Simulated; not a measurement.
# Tm3Al9, a composed functional: a self-consistent calculation at fixed positions

Program: an electronic-structure code (development build), plane waves with its own PAW datasets. The cell is a known structure type with other elements put in, at an estimated volume. It was generated, and needn't be a real material.

## Input

Lengths are in Å, energies in eV and positions fractional. Keys for the starting density, mixing and convergence are left out.

```yaml
crystal:
  lattice:
    - [6.07541, 0.0, 0.0]
    - [-3.037705, 5.261462, 0.0]
    - [0.0, -3.507638, 6.930773]
  atoms:
    - { symbol: Tm, position: [0.0, 0.0, 0.0] }
    - { symbol: Al, position: [0.5, 0.0, 0.0] }
    - { symbol: Al, position: [0.0, 0.5, 0.0] }
    - { symbol: Al, position: [0.5, 0.5, 0.0] }
    - { symbol: Tm, position: [0.21754, 0.43508, 0.65262] }
    - { symbol: Tm, position: [0.78246, 0.56492, 0.34738] }
    - { symbol: Al, position: [0.2964, 0.5928, 0.3309] }
    - { symbol: Al, position: [0.7381, 0.0345, 0.3309] }
    - { symbol: Al, position: [0.2964, 0.0345, 0.3309] }
    - { symbol: Al, position: [0.2619, 0.9655, 0.6691] }
    - { symbol: Al, position: [0.7036, 0.4072, 0.6691] }
    - { symbol: Al, position: [0.7036, 0.9655, 0.6691] }
kpoints:
  mp_grid: { grid: [4, 4, 3], shift: [0.0, 0.0, 0.0] }
magnetization:
  spin_polarized: false
scf:
  occupations: { method: methfessel_paxton, width: 0.1492 }
hamiltonian:
  pseudopotentials: { kind: paw }
  xc: { exchange: r2scan, correlation: pbe }
basis:
  ecutwfc: 500
```

## Result

- Free energy: -43627.1786 eV per cell, -3635.5982 eV per atom (its zero depends on the PAW datasets)
- Energy extrapolated to zero smearing: -43627.1621 eV per cell
- Valence electrons: 96
- k-points at the start of the run: 26 (the crystal's symmetry wasn't imposed)
- Spin: not polarised

Electrons near each atom are the smooth valence density's integral over a sphere (radii in Å: Tm 1.40, Al 1.40). The spheres may overlap, only waves up to 11 Å⁻¹ are summed, and the values aren't ionic charges.

| Atom | Electrons |
|---|---|
| Tm 1 | 21.01 |
| Al 2 | 2.08 |
| Al 3 | 2.08 |
| Al 4 | 2.09 |
| Tm 5 | 21.03 |
| Tm 6 | 21.03 |
| Al 7 | 2.18 |
| Al 8 | 2.18 |
| Al 9 | 2.18 |
| Al 10 | 2.18 |
| Al 11 | 2.18 |
| Al 12 | 2.18 |

Long-wave Fourier components of the smooth valence density, as the integral over the cell of the density times exp(-iG·r), in electrons:

| h k l | d, Å | Re | Im |
|---|---|---|---|
| 0 0 1 | 6.931 | -2.99 | 0.00 |
| 0 1 -1 | 5.101 | 23.7 | 0.00 |
| 1 0 0 | 5.101 | 23.7 | 0.00 |
| 1 -1 0 | 5.101 | 23.7 | 0.00 |
| 0 1 0 | 4.694 | -14.2 | 0.00 |
| 1 0 -1 | 4.694 | -14.1 | 0.00 |
| 1 -1 1 | 4.694 | -14.1 | 0.00 |
| 1 0 1 | 3.698 | 39.7 | 0.00 |
| 1 -1 -1 | 3.698 | 39.7 | 0.00 |
| 0 1 -2 | 3.698 | 39.7 | 0.00 |
| 0 0 2 | 3.465 | 5.29 | 0.00 |
| 0 1 1 | 3.263 | 43.3 | 0.00 |
| 1 0 -2 | 3.263 | 43.3 | 0.00 |
| 1 -1 2 | 3.263 | 43.3 | 0.00 |

This state isn't known to be the ground state. Spin polarisation was switched off, and a magnetic state may lie much lower.
